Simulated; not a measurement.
# Hg2La2, BLYP with spin-orbit coupling: a self-consistent calculation at fixed positions

Program: an electronic-structure code (development build), plane waves with its own PAW datasets. The cell is strained, with displaced atoms. It was generated, and needn't be a real material.

## Input

Lengths are in Å, energies in eV and positions fractional. Keys for the starting density, mixing and convergence are left out.

```yaml
crystal:
  lattice:
    - [3.687083, -0.027047, -3.818221]
    - [0.026686, 3.713693, 0.053733]
    - [3.738708, 0.080418, 3.869846]
  atoms:
    - { symbol: Hg, position: [0.027804, 0.91306, 0.034488] }
    - { symbol: Hg, position: [0.576098, 0.966119, 0.482397] }
    - { symbol: La, position: [0.99516, 0.482492, 0.453579] }
    - { symbol: La, position: [0.486781, 0.530383, 0.951888] }
kpoints:
  mp_grid: { grid: [4, 5, 4], shift: [0.5, 0.0, 0.5] }
magnetization:
  noncollinear: true
  spin_orbit: true
scf:
  occupations: { method: fermi_dirac, width: 0.0342 }
hamiltonian:
  pseudopotentials: { kind: paw_fr }
  xc: blyp
basis:
  ecutwfc: 420
```

## Result

- Free energy: -40313.1408 eV per cell, -10078.2852 eV per atom (its zero depends on the PAW datasets)
- Energy extrapolated to zero smearing: -40313.1327 eV per cell
- Valence electrons: 62
- k-points at the start of the run: 40
- Spin: spinor wavefunctions, with every site's spin moment under 0.01 μB

Electrons near each atom are the smooth valence density's integral over a sphere (radii in Å: Hg 1.40, La 1.40). The spheres may overlap, only waves up to 11 Å⁻¹ are summed, and the values aren't ionic charges.

| Atom | Electrons |
|---|---|
| Hg 1 | 18.87 |
| Hg 2 | 18.84 |
| La 3 | 8.39 |
| La 4 | 8.31 |

Long-wave Fourier components of the smooth valence density, as its integral over the cell times exp(-iG·r), in electrons:

| h k l | d, Å | Re | Im |
|---|---|---|---|
| 0 0 1 | 5.376 | -0.33 | -5.50 |
| 1 0 0 | 5.304 | 1.68 | 4.49 |
| 1 0 -1 | 3.843 | 16.1 | -4.92 |
| 1 0 1 | 3.712 | 16.9 | -14.7 |
| 0 1 0 | 3.712 | 15.9 | 11.1 |
| 0 1 1 | 3.099 | -0.34 | 1.28 |
| 1 -1 0 | 3.055 | -0.42 | 1.14 |
| 1 1 0 | 3.028 | -0.43 | 6.86 |
| 0 1 -1 | 3.013 | -3.01 | 8.58 |
| 1 -1 -1 | 2.708 | 24.2 | -15.0 |
| 0 0 2 | 2.688 | 26.6 | 1.34 |
| 2 0 0 | 2.652 | 23.1 | -12.2 |
| 1 1 1 | 2.644 | 27.8 | 1.90 |
| 1 1 -1 | 2.633 | 25.4 | 0.36 |

This state isn't known to be the ground state.
